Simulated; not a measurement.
# PdMn3N, r2SCAN: a self-consistent calculation at fixed positions

Program: an electronic-structure code (development build), plane waves with its own PAW datasets. The cell is strained, with displaced atoms. It was generated, and needn't be a real material.

## Input

Lengths are in Å, energies in eV and positions fractional. Keys for the starting density, mixing and convergence are left out.

```yaml
crystal:
  lattice:
    - [3.808063, 0.005324, -0.042753]
    - [0.005324, 3.820801, 0.019325]
    - [-0.042753, 0.019325, 3.837004]
  atoms:
    - { symbol: Pd, position: [0.009867, 0.052156, 0.97379] }
    - { symbol: Mn, position: [0.003695, 0.529359, 0.472562] }
    - { symbol: Mn, position: [0.476936, 0.01297, 0.524925] }
    - { symbol: Mn, position: [0.464184, 0.535492, 0.042338] }
    - { symbol: "N", position: [0.507459, 0.459837, 0.517947] }
kpoints:
  mp_grid: { grid: [5, 5, 5], shift: [0.5, 0.5, 0.5] }
magnetization:
  spin_polarized: false
scf:
  occupations: { method: fermi_dirac }
  lower_state_search: "off"
hamiltonian:
  pseudopotentials: { kind: paw }
  xc: r2scan
basis:
  ecutwfc: 500
```

## Result

- Free energy: -19081.1655 eV per cell, -3816.2331 eV per atom (its zero depends on the PAW datasets)
- Energy extrapolated to zero smearing: -19081.0607 eV per cell
- Valence electrons: 68
- k-points at the start of the run: 63
- Spin: not polarised

Electrons near each atom are the smooth valence density's integral over a sphere (radii in Å: Pd 1.40, Mn 1.40, N 1.02). The spheres may overlap, only waves up to 11 Å⁻¹ are summed, and the values aren't ionic charges.

| Atom | Electrons |
|---|---|
| Pd 1 | 17.53 |
| Mn 2 | 15.19 |
| Mn 3 | 15.44 |
| Mn 4 | 15.21 |
| N 5 | 5.35 |

Long-wave Fourier components of the smooth valence density, as its integral over the cell times exp(-iG·r), in electrons:

| h k l | d, Å | Re | Im |
|---|---|---|---|
| 0 0 1 | 3.836 | -2.25 | -0.66 |
| 0 1 0 | 3.821 | -2.13 | -1.53 |
| 1 0 0 | 3.807 | -1.59 | -5.31 |
| 1 0 -1 | 2.733 | 4.65 | -2.04 |
| 0 1 1 | 2.721 | 5.25 | 5.53 |
| 1 1 0 | 2.701 | 3.30 | -1.98 |
| 0 1 -1 | 2.693 | 1.87 | -8.46 |
| 1 -1 0 | 2.693 | 2.83 | 2.32 |
| 1 0 1 | 2.673 | 3.89 | -0.53 |
| 1 -1 -1 | 2.228 | 28.3 | 9.79 |
| 1 1 -1 | 2.217 | 28.5 | -4.34 |
| 1 1 1 | 2.199 | 30.0 | -5.33 |
| 1 -1 1 | 2.181 | 29.1 | 9.16 |
| 0 0 2 | 1.918 | 28.1 | -1.65 |

This state isn't known to be the ground state.
